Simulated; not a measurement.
# Pb2Au4, PBE with spin-orbit coupling: a self-consistent calculation at fixed positions

Program: an electronic-structure code (development build), plane waves with its own PAW datasets. The cell matches entry 1510457 of the Crystallography Open Database, at 0.998 times its volume per atom.

## Input

Lengths are in Å, energies in eV and positions fractional. Keys for the starting density, mixing and convergence are left out.

```yaml
crystal:
  lattice:
    - [0.0, 3.96144474, 3.96144474]
    - [3.96144474, 0.0, 3.96144474]
    - [3.96144474, 3.96144474, 0.0]
  atoms:
    - { symbol: Pb, position: [0.0, 0.0, 0.0] }
    - { symbol: Pb, position: [0.25, 0.25, 0.25] }
    - { symbol: Au, position: [0.625, 0.625, 0.625] }
    - { symbol: Au, position: [0.125, 0.625, 0.625] }
    - { symbol: Au, position: [0.625, 0.625, 0.125] }
    - { symbol: Au, position: [0.625, 0.125, 0.625] }
kpoints:
  mp_grid: { grid: [4, 4, 4], shift: [0.0, 0.0, 0.0] }
magnetization:
  noncollinear: true
  spin_orbit: true
scf:
  occupations: { method: fermi_dirac }
hamiltonian:
  pseudopotentials: { kind: paw_fr }
  xc: pbe
basis:
  ecutwfc: 420
```

## Result

- Free energy: -76637.3563 eV per cell, -12772.8927 eV per atom (its zero depends on the PAW datasets)
- Energy extrapolated to zero smearing: -76637.3234 eV per cell
- Valence electrons: 104
- k-points at the start of the run: 8
- Spin: spinor wavefunctions, with every site's spin moment under 0.01 μB

Electrons near each atom are the smooth valence density's integral over a sphere (radii in Å: Pb 1.40, Au 1.40). The spheres may overlap, only waves up to 11 Å⁻¹ are summed, and the values aren't ionic charges.

| Atom | Electrons |
|---|---|
| Pb 1 | 11.97 |
| Pb 2 | 11.97 |
| Au 3 | 17.87 |
| Au 4 | 17.87 |
| Au 5 | 17.87 |
| Au 6 | 17.87 |

Long-wave Fourier components of the smooth valence density, as its integral over the cell times exp(-iG·r), in electrons:

| h k l | d, Å | Re | Im |
|---|---|---|---|
| 1 1 1 | 4.574 | -11.2 | -11.2 |
| 0 1 0 | 4.574 | -11.2 | 11.2 |
| 1 0 0 | 4.574 | -11.2 | 11.2 |
| 0 0 1 | 4.574 | -11.2 | 11.2 |
| 0 1 -1 | 2.801 | 13.8 | 0.00 |
| 1 0 -1 | 2.801 | 13.8 | 0.00 |
| 1 1 2 | 2.801 | 13.8 | 0.00 |
| 1 2 1 | 2.801 | 13.8 | 0.00 |
| 1 -1 0 | 2.801 | 13.8 | 0.00 |
| 2 1 1 | 2.801 | 13.8 | 0.00 |
| 0 1 2 | 2.389 | 18.6 | 18.6 |
| 0 2 1 | 2.389 | 18.6 | 18.6 |
| 1 0 2 | 2.389 | 18.6 | 18.6 |
| 1 2 0 | 2.389 | 18.6 | 18.6 |

This state isn't known to be the ground state.
